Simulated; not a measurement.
# S4Li2Nb2, LDA with spin-orbit coupling: a self-consistent calculation at fixed positions

Program: an electronic-structure code (development build), plane waves with its own PAW datasets. The cell matches entry 1538423 of the Crystallography Open Database, at 0.982 times its volume per atom.

## Input

Lengths are in Å, energies in eV and positions fractional. Keys for the starting density, mixing and convergence are left out.

```yaml
crystal:
  lattice:
    - [1.655434, 2.867296, 0.0]
    - [-1.655434, 2.867296, 0.0]
    - [0.0, 0.0, 12.822038]
  atoms:
    - { symbol: S, position: [0.3333, 0.3334, 0.128] }
    - { symbol: S, position: [0.6666, 0.6667, 0.628] }
    - { symbol: S, position: [0.3333, 0.3334, 0.372] }
    - { symbol: S, position: [0.6667, 0.6667, 0.872] }
    - { symbol: Li, position: [0.0, 0.0, 0.0] }
    - { symbol: Li, position: [0.0, 0.0, 0.5] }
    - { symbol: Nb, position: [0.0, 0.0, 0.25], spin: 1, spin_axis: [0.0, 0.0, 1.0] }
    - { symbol: Nb, position: [0.0, 0.0, 0.75], spin: 1, spin_axis: [0.0, 0.0, 1.0] }
kpoints:
  mp_grid: { grid: [6, 6, 2], shift: [0.0, 0.0, 0.0] }
magnetization:
  noncollinear: true
  spin_orbit: true
scf:
  occupations: { method: fermi_dirac }
hamiltonian:
  pseudopotentials: { kind: paw_fr }
  xc: lda
basis:
  ecutwfc: 420
```

## Result

- Free energy: -12780.1602 eV per cell, -1597.5200 eV per atom (its zero depends on the PAW datasets)
- Energy extrapolated to zero smearing: -12780.1589 eV per cell
- Valence electrons: 56
- k-points at the start of the run: 42
- Spin: spinor wavefunctions, with every site's spin moment under 0.01 μB

Electrons near each atom are the smooth valence density's integral over a sphere (radii in Å: S 1.32, Li 1.40, Nb 1.40). The spheres may overlap, only waves up to 11 Å⁻¹ are summed, and the values aren't ionic charges.

| Atom | Electrons |
|---|---|
| S 1 | 5.56 |
| S 2 | 5.56 |
| S 3 | 5.56 |
| S 4 | 5.56 |
| Li 5 | 2.94 |
| Li 6 | 2.94 |
| Nb 7 | 11.59 |
| Nb 8 | 11.59 |

Long-wave Fourier components of the smooth valence density, as its integral over the cell times exp(-iG·r), in electrons:

| h k l | d, Å | Re | Im |
|---|---|---|---|
| 0 0 2 | 6.411 | -17.7 | 0.00 |
| 0 0 4 | 3.205 | 6.69 | 0.00 |
| 1 0 0 | 2.867 | 11.6 | 0.00 |
| 1 1 0 | 2.867 | 11.6 | 0.00 |
| 0 1 0 | 2.867 | 11.6 | 0.00 |
| 1 0 1 | 2.798 | -5.74 | 0.00 |
| 1 0 -1 | 2.798 | 5.74 | 0.00 |
| 1 1 1 | 2.798 | 5.74 | 0.00 |
| 1 1 -1 | 2.798 | -5.74 | 0.00 |
| 0 1 1 | 2.798 | -5.74 | 0.00 |
| 0 1 -1 | 2.798 | 5.74 | 0.00 |
| 1 0 2 | 2.617 | -7.84 | 0.00 |
| 1 0 -2 | 2.617 | -7.83 | 0.00 |
| 1 1 2 | 2.617 | -7.84 | 0.00 |

This state isn't known to be the ground state.
